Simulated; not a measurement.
# YGe4H2, r2SCAN: a self-consistent calculation at fixed positions

Program: an electronic-structure code (development build), plane waves with its own PAW datasets. The cell is a known structure type with other elements put in, at an estimated volume. It was generated, and needn't be a real material.

## Input

Lengths are in Å, energies in eV and positions fractional. Keys for the starting density, mixing and convergence are left out.

```yaml
crystal:
  lattice:
    - [-3.23013, 3.23013, 2.639159]
    - [3.23013, -3.23013, 2.639159]
    - [3.23013, 3.23013, -2.639159]
  atoms:
    - { symbol: "Y", position: [0.0, 0.0, 0.0] }
    - { symbol: Ge, position: [0.303, 0.303, 0.606] }
    - { symbol: Ge, position: [0.303, 0.697, 0.0] }
    - { symbol: Ge, position: [0.697, 0.697, 0.394] }
    - { symbol: Ge, position: [0.697, 0.303, 0.0] }
    - { symbol: H, position: [0.75, 0.25, 0.5] }
    - { symbol: H, position: [0.25, 0.75, 0.5] }
kpoints:
  mp_grid: { grid: [5, 5, 4], shift: [0.0, 0.0, 0.0] }
magnetization:
  spin_polarized: false
scf:
  occupations: { method: fermi_dirac }
  lower_state_search: "off"
hamiltonian:
  pseudopotentials: { kind: paw }
  xc: r2scan
basis:
  ecutwfc: 500
```

## Result

- Free energy: -21100.1282 eV per cell, -3014.3040 eV per atom (its zero depends on the PAW datasets)
- Energy extrapolated to zero smearing: -21100.0874 eV per cell
- Valence electrons: 69
- k-points at the start of the run: 33
- Spin: not polarised

Electrons near each atom are the smooth valence density's integral over a sphere (radii in Å: Y 1.40, Ge 1.40, H 0.66). The spheres may overlap, only waves up to 11 Å⁻¹ are summed, and the values aren't ionic charges.

| Atom | Electrons |
|---|---|
| Y 1 | 9.10 |
| Ge 2 | 13.02 |
| Ge 3 | 13.02 |
| Ge 4 | 13.02 |
| Ge 5 | 13.02 |
| H 6 | 0.49 |
| H 7 | 0.49 |

Long-wave Fourier components of the smooth valence density, as its integral over the cell times exp(-iG·r), in electrons:

| h k l | d, Å | Re | Im |
|---|---|---|---|
| 0 0 1 | 4.568 | 10.9 | 0.00 |
| 1 -1 0 | 4.568 | 10.9 | 0.00 |
| 0 1 -1 | 4.088 | -7.61 | 0.00 |
| 1 0 0 | 4.088 | -7.60 | 0.00 |
| 0 1 0 | 4.088 | -7.60 | 0.00 |
| 1 0 -1 | 4.088 | -7.61 | 0.00 |
| 1 -1 1 | 3.230 | -24.6 | 0.00 |
| 1 -1 -1 | 3.230 | -24.6 | 0.00 |
| 1 1 -1 | 2.639 | 39.2 | 0.00 |
| 0 1 1 | 2.534 | 13.1 | 0.00 |
| 0 1 -2 | 2.534 | 13.0 | 0.00 |
| 1 0 1 | 2.534 | 13.1 | 0.00 |
| 1 0 -2 | 2.534 | 13.0 | 0.00 |
| 1 -2 1 | 2.534 | 13.0 | 0.00 |

This state isn't known to be the ground state.
